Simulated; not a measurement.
# CaTiO3, HSE06: a self-consistent calculation at fixed positions

Program: an electronic-structure code (development build), plane waves with its own PAW datasets. The cell is strained, with displaced atoms. It was generated, and needn't be a real material.

## Input

Lengths are in Å, energies in eV and positions fractional. Keys for the starting density, mixing and convergence are left out.

```yaml
crystal:
  lattice:
    - [2.573459, 2.560123, -0.058624]
    - [2.648932, -2.634696, 0.045334]
    - [0.009467, 0.073174, -3.62327]
  atoms:
    - { symbol: Ca, position: [0.518803, 0.481248, 0.010141], spin: 0.0 }
    - { symbol: Ti, position: [0.006498, 0.025147, 0.477813], spin: 1.0 }
    - { symbol: O, position: [0.974824, 0.986095, 0.993651], spin: 0.0 }
    - { symbol: O, position: [0.514009, 0.003863, 0.493777], spin: 0.0 }
    - { symbol: O, position: [0.990559, 0.502185, 0.509383], spin: 0.0 }
kpoints:
  mp_grid: { grid: [3, 3, 3], shift: [0, 0, 0] }
magnetization:
  spin_polarized: true
scf:
  occupations: { method: cold, width: 0.0193 }
hamiltonian:
  pseudopotentials: { kind: paw }
  xc: hse06
basis:
  ecutwfc: 420
```

## Result

The hybrid ran on the mesh above. Its free energy and density were then corrected to a 5×5×5 mesh, by adding the change that a PBE run showed between the two meshes.

- Free energy: -6025.6884 eV per cell, -1205.1377 eV per atom (its zero depends on the PAW datasets)
- Valence electrons: 40
- k-points at the start of the run: 14
- Spin: collinear, with every site's spin moment under 0.01 μB

Electrons near each atom are the smooth valence density's integral over a sphere (radii in Å: Ca 1.40, Ti 1.40, O 0.95). The spheres may overlap, only waves up to 11 Å⁻¹ are summed, and the values aren't ionic charges.

| Atom | Electrons |
|---|---|
| Ca 1 | 8.51 |
| Ti 2 | 13.53 |
| O 3 | 5.94 |
| O 4 | 5.94 |
| O 5 | 5.90 |

Long-wave Fourier components of the smooth valence density, as its integral over the cell times exp(-iG·r), in electrons:

| h k l | d, Å | Re | Im |
|---|---|---|---|
| 0 1 0 | 3.735 | 6.74 | -1.72 |
| 1 0 0 | 3.628 | 6.71 | 1.98 |
| 0 0 1 | 3.621 | -6.66 | -1.26 |
| 0 1 -1 | 2.633 | -6.86 | 1.66 |
| 1 1 0 | 2.610 | 6.95 | 0.00 |
| 1 0 1 | 2.606 | -7.11 | 0.88 |
| 1 -1 0 | 2.595 | 6.96 | -0.15 |
| 0 1 1 | 2.568 | -7.09 | 0.02 |
| 1 0 -1 | 2.523 | -6.84 | 0.88 |
| 1 -1 1 | 2.151 | 8.95 | -2.17 |
| 1 1 1 | 2.124 | 8.68 | 0.71 |
| 1 1 -1 | 2.111 | 8.89 | 2.48 |
| 1 -1 -1 | 2.070 | 8.38 | -0.34 |
| 0 2 0 | 1.868 | 15.6 | -0.31 |

This state isn't known to be the ground state. A hybrid can settle in a wrong state on a partly filled d or f shell, so these values are doubtful.
